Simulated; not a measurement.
# IrTi, a composed functional: a self-consistent calculation at fixed positions

Program: an electronic-structure code (development build), plane waves with its own PAW datasets. The cell is a known structure type with other elements put in, at an estimated volume. It was generated, and needn't be a real material.

## Input

Lengths are in Å, energies in eV and positions fractional. Keys for the starting density, mixing and convergence are left out.

```yaml
crystal:
  lattice:
    - [1.513212, 2.620956, 0.0]
    - [-1.513212, 2.620956, 0.0]
    - [0.0, 0.0, 2.963591]
  atoms:
    - { symbol: Ir, position: [0.0, 0.0, 0.0], spin: 1.0 }
    - { symbol: Ti, position: [0.3333, 0.3334, 0.5], spin: -1.0 }
kpoints:
  mp_grid: { grid: [4, 4, 4], shift: [0, 0, 0] }
magnetization:
  spin_polarized: true
scf:
  occupations: { method: fermi_dirac }
hamiltonian:
  pseudopotentials: { kind: paw }
  xc:
    exchange: hjs_pbesol
    correlation: pbesol
    exx: { coeff: 0.19, omega: 0.296 }
basis:
  ecutwfc: 420
```

## Result

The hybrid ran on the mesh above. Its free energy and density were then corrected to a 7×7×6 mesh, by adding the change that a PBEsol run showed between the two meshes.

- Free energy: -14304.0092 eV per cell, -7152.0046 eV per atom (its zero depends on the PAW datasets)
- Valence electrons: 29
- k-points at the start of the run: 21
- Spin: collinear
- Total spin moment of the cell: about -0.1 μB

Electrons near each atom are the smooth valence density's integral over a sphere (radii in Å: Ir 1.40, Ti 1.40). The spheres may overlap, only waves up to 11 Å⁻¹ are summed, and the values aren't ionic charges. The spin moments are the program's own, from other spheres that don't overlap.

| Atom | Electrons | Spin moment, μB |
|---|---|---|
| Ir 1 | 17.08 | -0.07 |
| Ti 2 | 12.83 | -0.04 |

Long-wave Fourier components of the smooth valence density, as the integral over the cell of the density times exp(-iG·r), in electrons:

| h k l | d, Å | Re | Im |
|---|---|---|---|
| 0 0 1 | 2.964 | 2.65 | 0.00 |
| 0 1 0 | 2.621 | 5.36 | -5.72 |
| 1 0 0 | 2.621 | 5.37 | -5.73 |
| 1 1 0 | 2.621 | 5.37 | 5.73 |
| 0 1 1 | 1.963 | 7.81 | 4.07 |
| 0 1 -1 | 1.963 | 7.81 | 4.07 |
| 1 0 1 | 1.963 | 7.81 | 4.07 |
| 1 0 -1 | 1.963 | 7.81 | 4.07 |
| 1 1 1 | 1.963 | 7.81 | -4.07 |
| 1 1 -1 | 1.963 | 7.81 | -4.07 |
| 1 2 0 | 1.513 | 5.98 | 0.00 |
| 1 -1 0 | 1.513 | 5.98 | 0.00 |
| 2 1 0 | 1.513 | 5.98 | 0.00 |
| 0 0 2 | 1.482 | 5.56 | 0.00 |

This state isn't known to be the ground state. The atoms' spin moments are those before the correction to the finer mesh.
